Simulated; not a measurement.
# TaF3Ir2P, r2SCAN: a self-consistent calculation at fixed positions

Program: an electronic-structure code (development build), plane waves with its own PAW datasets. The cell is a stack of two films. It was generated, and needn't be a real material.

## Input

Lengths are in Å, energies in eV and positions fractional. Keys for the starting density, mixing and convergence are left out.

```yaml
crystal:
  lattice:
    - [3.981658, 0.007265, -0.024393]
    - [-0.007265, -3.847351, 0.004866]
    - [-0.045089, -0.008994, 7.285843]
  atoms:
    - { symbol: Ta, position: [0.159719, 0.074036, 0.13603] }
    - { symbol: F, position: [0.650148, 0.069886, 0.134218] }
    - { symbol: F, position: [0.167956, 0.065384, 0.405045] }
    - { symbol: F, position: [0.159545, 0.557672, 0.128306] }
    - { symbol: Ir, position: [0.138748, 0.867875, 0.685143], spin: 1.0 }
    - { symbol: Ir, position: [0.6329, 0.356874, 0.67846], spin: 1.0 }
    - { symbol: P, position: [0.650584, 0.874163, 0.884273] }
kpoints:
  mp_grid: { grid: [5, 5, 3], shift: [0.0, 0.5, 0.0] }
magnetization:
  spin_polarized: true
scf:
  occupations: { method: methfessel_paxton, width: 0.0387 }
hamiltonian:
  pseudopotentials: { kind: paw }
  xc: r2scan
basis:
  ecutwfc: 500
```

## Result

- Free energy: -37026.8640 eV per cell, -5289.5520 eV per atom (its zero depends on the PAW datasets)
- Energy extrapolated to zero smearing: -37026.8642 eV per cell
- Valence electrons: 73
- k-points at the start of the run: 38
- Spin: collinear
- Total spin moment of the cell: about 1.4 μB

Electrons near each atom are the smooth valence density's integral over a sphere (radii in Å: Ta 1.40, F 0.96, Ir 1.40, P 1.39). The spheres may overlap, only waves up to 11 Å⁻¹ are summed, and the values aren't ionic charges. The spin moments are the program's own, from other spheres that don't overlap.

| Atom | Electrons | Spin moment, μB |
|---|---|---|
| Ta 1 | 11.85 | 0.26 |
| F 2 | 6.91 | 0.02 |
| F 3 | 6.76 | 0.04 |
| F 4 | 6.89 | 0.01 |
| Ir 5 | 15.91 | 0.30 |
| Ir 6 | 15.92 | 0.12 |
| P 7 | 5.05 | 0.01 |

Long-wave Fourier components of the smooth valence density, as its integral over the cell times exp(-iG·r), in electrons:

| h k l | d, Å | Re | Im |
|---|---|---|---|
| 0 0 1 | 7.285 | 1.18 | 8.94 |
| 1 0 0 | 3.981 | 5.29 | -10.7 |
| 0 1 0 | 3.847 | 15.1 | -5.18 |
| 0 0 2 | 3.643 | -14.9 | -28.9 |
| 1 0 -1 | 3.512 | 8.18 | 6.32 |
| 1 0 1 | 3.476 | -8.89 | -4.54 |
| 0 1 1 | 3.405 | -3.86 | -5.05 |
| 0 1 -1 | 3.399 | 5.81 | 7.59 |
| 1 -1 0 | 2.772 | -1.91 | -17.2 |
| 1 1 0 | 2.762 | 15.9 | -0.46 |
| 1 0 -2 | 2.704 | 2.17 | 0.17 |
| 1 0 2 | 2.671 | -1.15 | -1.28 |
| 0 1 2 | 2.648 | -2.39 | 0.30 |
| 0 1 -2 | 2.642 | 2.52 | -0.54 |

This state isn't known to be the ground state.
